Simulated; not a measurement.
# Ni3Sm, a composed functional: a self-consistent calculation at fixed positions

Program: an electronic-structure code (development build), plane waves with its own PAW datasets. The cell is a known structure type with other elements put in, then strained and with its atoms displaced. It was generated, and needn't be a real material.

## Input

Lengths are in Å, energies in eV and positions fractional. Keys for the starting density, mixing and convergence are left out.

```yaml
crystal:
  lattice:
    - [3.827183, -0.052862, 0.010324]
    - [-0.052862, 4.048212, -0.109956]
    - [0.010324, -0.109956, 3.891272]
  atoms:
    - { symbol: Ni, position: [0.001336, 0.517199, 0.480386] }
    - { symbol: Ni, position: [0.514929, 0.022754, 0.469212] }
    - { symbol: Ni, position: [0.525599, 0.507883, 0.998074] }
    - { symbol: Sm, position: [0.005217, 0.038293, 0.998222] }
kpoints:
  mp_grid: { grid: [5, 5, 5], shift: [0.5, 0.5, 0.0] }
magnetization:
  spin_polarized: false
scf:
  occupations: { method: methfessel_paxton, width: 0.0624 }
  lower_state_search: "off"
hamiltonian:
  pseudopotentials: { kind: paw }
  xc: { exchange: { pbe: 0.67, slater: 0.33 }, correlation: lyp }
basis:
  ecutwfc: 420
```

## Result

- Free energy: -25569.3571 eV per cell, -6392.3393 eV per atom (its zero depends on the PAW datasets)
- Energy extrapolated to zero smearing: -25569.3577 eV per cell
- Valence electrons: 70
- k-points at the start of the run: 63
- Spin: not polarised

Electrons near each atom are the smooth valence density's integral over a sphere (radii in Å: Ni 1.38, Sm 1.40). The spheres may overlap, only waves up to 11 Å⁻¹ are summed, and the values aren't ionic charges.

| Atom | Electrons |
|---|---|
| Ni 1 | 17.58 |
| Ni 2 | 17.61 |
| Ni 3 | 17.61 |
| Sm 4 | 14.03 |

Long-wave Fourier components of the smooth valence density, as its integral over the cell times exp(-iG·r), in electrons:

| h k l | d, Å | Re | Im |
|---|---|---|---|
| 0 1 0 | 4.042 | -4.64 | -2.42 |
| 0 0 1 | 3.887 | -3.97 | -4.48 |
| 1 0 0 | 3.826 | -4.15 | 3.36 |
| 0 1 -1 | 2.882 | -4.89 | 0.10 |
| 1 -1 0 | 2.817 | -5.27 | -1.75 |
| 1 1 0 | 2.743 | -5.26 | -0.28 |
| 1 0 1 | 2.732 | -4.97 | 1.56 |
| 0 1 1 | 2.728 | -5.33 | -1.77 |
| 1 0 -1 | 2.721 | -5.37 | -0.08 |
| 1 -1 1 | 2.327 | 40.7 | 5.63 |
| 1 1 -1 | 2.278 | 39.0 | -11.9 |
| 1 -1 -1 | 2.237 | 39.9 | -2.17 |
| 1 1 1 | 2.205 | 39.3 | -4.15 |
| 0 2 0 | 2.021 | 35.5 | -8.64 |

This state isn't known to be the ground state.
